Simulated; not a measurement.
# Cl12Rb4PtPb3, r2SCAN: a self-consistent calculation at fixed positions

Program: an electronic-structure code (development build), plane waves with its own PAW datasets. The cell is a crystal's, with a point defect. It was generated, and needn't be a real material.

## Input

Lengths are in Å, energies in eV and positions fractional. Keys for the starting density, mixing and convergence are left out.

```yaml
crystal:
  lattice:
    - [5.329949, 5.361198, -5.188044]
    - [-5.363847, 5.528405, 5.321351]
    - [5.573457, 0.049704, 5.481257]
  atoms:
    - { symbol: Cl, position: [0.381674, 0.137575, 0.741325] }
    - { symbol: Cl, position: [0.904886, 0.654661, 0.756429] }
    - { symbol: Cl, position: [0.140547, 0.402147, 0.269046] }
    - { symbol: Cl, position: [0.634602, 0.890274, 0.259159] }
    - { symbol: Cl, position: [0.977677, 0.951161, 0.524482] }
    - { symbol: Cl, position: [0.456962, 0.512452, 0.492275] }
    - { symbol: Cl, position: [0.762182, 0.277749, 0.042162] }
    - { symbol: Cl, position: [0.240762, 0.755889, 0.01194] }
    - { symbol: Cl, position: [0.398685, 0.130594, 0.233072] }
    - { symbol: Cl, position: [0.810693, 0.587036, 0.270587] }
    - { symbol: Cl, position: [0.133236, 0.369926, 0.746614] }
    - { symbol: Cl, position: [0.606692, 0.833268, 0.761186] }
    - { symbol: Rb, position: [0.028458, 0.047792, 0.983563] }
    - { symbol: Rb, position: [0.522584, 0.511123, 0.056282] }
    - { symbol: Rb, position: [0.790436, 0.253953, 0.47952] }
    - { symbol: Rb, position: [0.262046, 0.734654, 0.450223] }
    - { symbol: Pt, position: [0.231964, 0.254399, 0.508408] }
    - { symbol: Pb, position: [0.696406, 0.727, 0.491688] }
    - { symbol: Pb, position: [0.478947, 0.021215, 0.048912] }
    - { symbol: Pb, position: [0.953555, 0.474724, 0.949213] }
kpoints:
  mp_grid: { grid: [2, 2, 3], shift: [0.5, 0.0, 0.5] }
magnetization:
  spin_polarized: false
scf:
  occupations: { method: fermi_dirac, width: 0.0545 }
  lower_state_search: "off"
hamiltonian:
  pseudopotentials: { kind: paw }
  xc: r2scan
basis:
  ecutwfc: 500
```

## Result

- Free energy: -74436.5320 eV per cell, -3721.8266 eV per atom (its zero depends on the PAW datasets)
- Energy extrapolated to zero smearing: -74436.4948 eV per cell
- Valence electrons: 180
- k-points at the start of the run: 6
- Spin: not polarised

Electrons near each atom are the smooth valence density's integral over a sphere (radii in Å: Cl 1.28, Rb 1.40, Pt 1.40, Pb 1.40). The spheres may overlap, only waves up to 11 Å⁻¹ are summed, and the values aren't ionic charges.

| Atom | Electrons |
|---|---|
| Cl 1 | 6.16 |
| Cl 2 | 6.27 |
| Cl 3 | 6.18 |
| Cl 4 | 6.27 |
| Cl 5 | 6.17 |
| Cl 6 | 6.28 |
| Cl 7 | 6.42 |
| Cl 8 | 6.20 |
| Cl 9 | 6.61 |
| Cl 10 | 6.27 |
| Cl 11 | 6.26 |
| Cl 12 | 6.24 |
| Rb 13 | 7.43 |
| Rb 14 | 7.44 |
| Rb 15 | 7.43 |
| Rb 16 | 7.44 |
| Pt 17 | 16.62 |
| Pb 18 | 12.04 |
| Pb 19 | 12.38 |
| Pb 20 | 12.17 |

Long-wave Fourier components of the smooth valence density, as its integral over the cell times exp(-iG·r), in electrons:

| h k l | d, Å | Re | Im |
|---|---|---|---|
| 0 1 0 | 8.903 | -6.78 | -6.62 |
| 1 0 0 | 8.717 | -3.39 | -3.80 |
| 0 0 1 | 7.816 | -6.67 | -6.09 |
| 1 -1 0 | 7.494 | 5.51 | 3.25 |
| 1 0 1 | 5.879 | 3.59 | 19.9 |
| 0 1 1 | 5.875 | 3.58 | -2.96 |
| 0 1 -1 | 5.872 | 4.18 | -0.61 |
| 1 0 -1 | 5.761 | -3.01 | -7.09 |
| 1 -1 1 | 5.457 | -43.2 | -7.58 |
| 1 1 0 | 5.444 | -41.9 | -14.3 |
| 1 -1 -1 | 5.363 | -43.3 | -18.8 |
| 1 -2 0 | 4.580 | 0.35 | -4.19 |
| 2 -1 0 | 4.503 | -0.14 | -4.49 |
| 1 1 1 | 4.495 | 4.54 | -11.1 |

This state isn't known to be the ground state.
